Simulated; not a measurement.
# Te4Zn4Cl4, r2SCAN: a self-consistent calculation at fixed positions

Program: an electronic-structure code (development build), plane waves with its own PAW datasets. The cell is a known structure type with other elements put in, then strained and with its atoms displaced. It was generated, and needn't be a real material.

## Input

Lengths are in Å, energies in eV and positions fractional. Keys for the starting density, mixing and convergence are left out.

```yaml
crystal:
  lattice:
    - [6.779097, 0.028371, -0.047668]
    - [0.029247, 7.157605, 0.016215]
    - [3.164912, 0.029267, 6.860916]
  atoms:
    - { symbol: Te, position: [0.758791, 0.12925, 0.44711] }
    - { symbol: Te, position: [0.73608, 0.617639, 0.059598] }
    - { symbol: Te, position: [0.26352, 0.866055, 0.56358] }
    - { symbol: Te, position: [0.282323, 0.363949, 0.94533] }
    - { symbol: Zn, position: [0.866443, 0.306816, 0.123071] }
    - { symbol: Zn, position: [0.64587, 0.790927, 0.396376] }
    - { symbol: Zn, position: [0.143029, 0.712001, 0.878827] }
    - { symbol: Zn, position: [0.36465, 0.201083, 0.599598] }
    - { symbol: Cl, position: [0.766654, 0.095065, 0.915072] }
    - { symbol: Cl, position: [0.732574, 0.602387, 0.579537] }
    - { symbol: Cl, position: [0.236318, 0.886298, 0.085616] }
    - { symbol: Cl, position: [0.278675, 0.403694, 0.423189] }
kpoints:
  mp_grid: { grid: [3, 3, 3], shift: [0.0, 0.0, 0.0] }
magnetization:
  spin_polarized: false
scf:
  occupations: { method: fermi_dirac }
  lower_state_search: "off"
hamiltonian:
  pseudopotentials: { kind: paw }
  xc: r2scan
basis:
  ecutwfc: 500
```

## Result

- Free energy: -45621.2440 eV per cell, -3801.7703 eV per atom (its zero depends on the PAW datasets)
- Energy extrapolated to zero smearing: -45621.0962 eV per cell
- Valence electrons: 140
- k-points at the start of the run: 14
- Spin: not polarised

Electrons near each atom are the smooth valence density's integral over a sphere (radii in Å: Te 1.40, Zn 1.40, Cl 1.28). The spheres may overlap, only waves up to 11 Å⁻¹ are summed, and the values aren't ionic charges.

| Atom | Electrons |
|---|---|
| Te 1 | 14.10 |
| Te 2 | 14.09 |
| Te 3 | 14.19 |
| Te 4 | 13.99 |
| Zn 5 | 11.30 |
| Zn 6 | 11.52 |
| Zn 7 | 11.37 |
| Zn 8 | 11.48 |
| Cl 9 | 6.13 |
| Cl 10 | 6.23 |
| Cl 11 | 6.17 |
| Cl 12 | 6.21 |

Long-wave Fourier components of the smooth valence density, as its integral over the cell times exp(-iG·r), in electrons:

| h k l | d, Å | Re | Im |
|---|---|---|---|
| 0 1 0 | 7.157 | -1.13 | 0.45 |
| 0 0 1 | 6.883 | -1.99 | 0.23 |
| 1 0 0 | 6.176 | -4.73 | 0.39 |
| 1 0 1 | 5.984 | 48.7 | -2.40 |
| 0 1 1 | 4.973 | -28.1 | 1.92 |
| 0 1 -1 | 4.950 | -24.5 | -2.73 |
| 1 1 0 | 4.689 | -2.39 | -1.22 |
| 1 -1 0 | 4.663 | -3.93 | -1.70 |
| 1 1 1 | 4.613 | -14.4 | 1.24 |
| 1 -1 1 | 4.570 | 16.9 | -3.96 |
| 1 0 -1 | 3.871 | -7.80 | 0.59 |
| 1 0 2 | 3.731 | -6.32 | 0.28 |
| 0 2 0 | 3.579 | -27.7 | 1.07 |
| 0 0 2 | 3.442 | 45.6 | -1.52 |

This state isn't known to be the ground state.
